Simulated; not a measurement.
# Fe2O4, r2SCAN +U: a self-consistent calculation at fixed positions

Program: an electronic-structure code (development build), plane waves with its own PAW datasets. The cell is a known structure type with other elements put in, at an estimated volume. It was generated, and needn't be a real material.

## Input

Lengths are in Å, energies in eV and positions fractional. Keys for the starting density, mixing and convergence are left out.

```yaml
crystal:
  lattice:
    - [4.46485419, 0.0, 0.0]
    - [0.0, 4.46485419, 0.0]
    - [0.0, 0.0, 2.93497939]
  atoms:
    - { symbol: Fe, position: [0.0, 0.0, 0.0], spin: 4.0 }
    - { symbol: Fe, position: [0.5, 0.5, 0.5], spin: 4.0 }
    - { symbol: O, position: [0.304, 0.304, 0.0] }
    - { symbol: O, position: [0.696, 0.696, 0.0] }
    - { symbol: O, position: [0.804, 0.196, 0.5] }
    - { symbol: O, position: [0.196, 0.804, 0.5] }
kpoints:
  mp_grid: { grid: [4, 4, 6], shift: [0.0, 0.0, 0.5] }
magnetization:
  spin_polarized: true
scf:
  occupations: { method: fermi_dirac }
hamiltonian:
  pseudopotentials: { kind: paw }
  xc: r2scan
  hubbard:
    projectors: all-electron-ortho-atomic
    sites: [{ species: Fe, l: d, u_eff: 3.06 }]
basis:
  ecutwfc: 500
```

## Result

- Free energy: -11240.4370 eV per cell, -1873.4062 eV per atom (its zero depends on the PAW datasets)
- Energy extrapolated to zero smearing: -11240.4178 eV per cell
- Valence electrons: 56
- k-points at the start of the run: 18
- Spin: collinear
- Total spin moment of the cell: about 8.0 μB

Electrons near each atom are the smooth valence density's integral over a sphere (radii in Å: Fe 1.40, O 0.95). The spheres may overlap, only waves up to 11 Å⁻¹ are summed, and the values aren't ionic charges. The spin moments are the program's own, from other spheres that don't overlap.

| Atom | Electrons | Spin moment, μB |
|---|---|---|
| Fe 1 | 16.44 | 3.58 |
| Fe 2 | 16.44 | 3.58 |
| O 3 | 5.73 | 0.04 |
| O 4 | 5.73 | 0.04 |
| O 5 | 5.73 | 0.04 |
| O 6 | 5.73 | 0.04 |

Long-wave Fourier components of the smooth valence density, as its integral over the cell times exp(-iG·r), in electrons:

| h k l | d, Å | Re | Im |
|---|---|---|---|
| 1 1 0 | 3.157 | 24.7 | 0.00 |
| 1 -1 0 | 3.157 | 24.7 | 0.00 |
| 0 1 1 | 2.453 | 14.5 | 0.00 |
| 0 1 -1 | 2.453 | 14.5 | 0.00 |
| 1 0 1 | 2.453 | 14.5 | 0.00 |
| 1 0 -1 | 2.453 | 14.5 | 0.00 |
| 0 2 0 | 2.232 | 7.56 | 0.00 |
| 2 0 0 | 2.232 | 7.56 | 0.00 |
| 1 1 1 | 2.150 | -11.9 | 0.00 |
| 1 1 -1 | 2.150 | -11.9 | 0.00 |
| 1 -1 1 | 2.150 | 11.9 | 0.00 |
| 1 -1 -1 | 2.150 | 11.9 | 0.00 |
| 1 2 0 | 1.997 | 7.18 | 0.00 |
| 1 -2 0 | 1.997 | -7.18 | 0.00 |

This state isn't known to be the ground state.
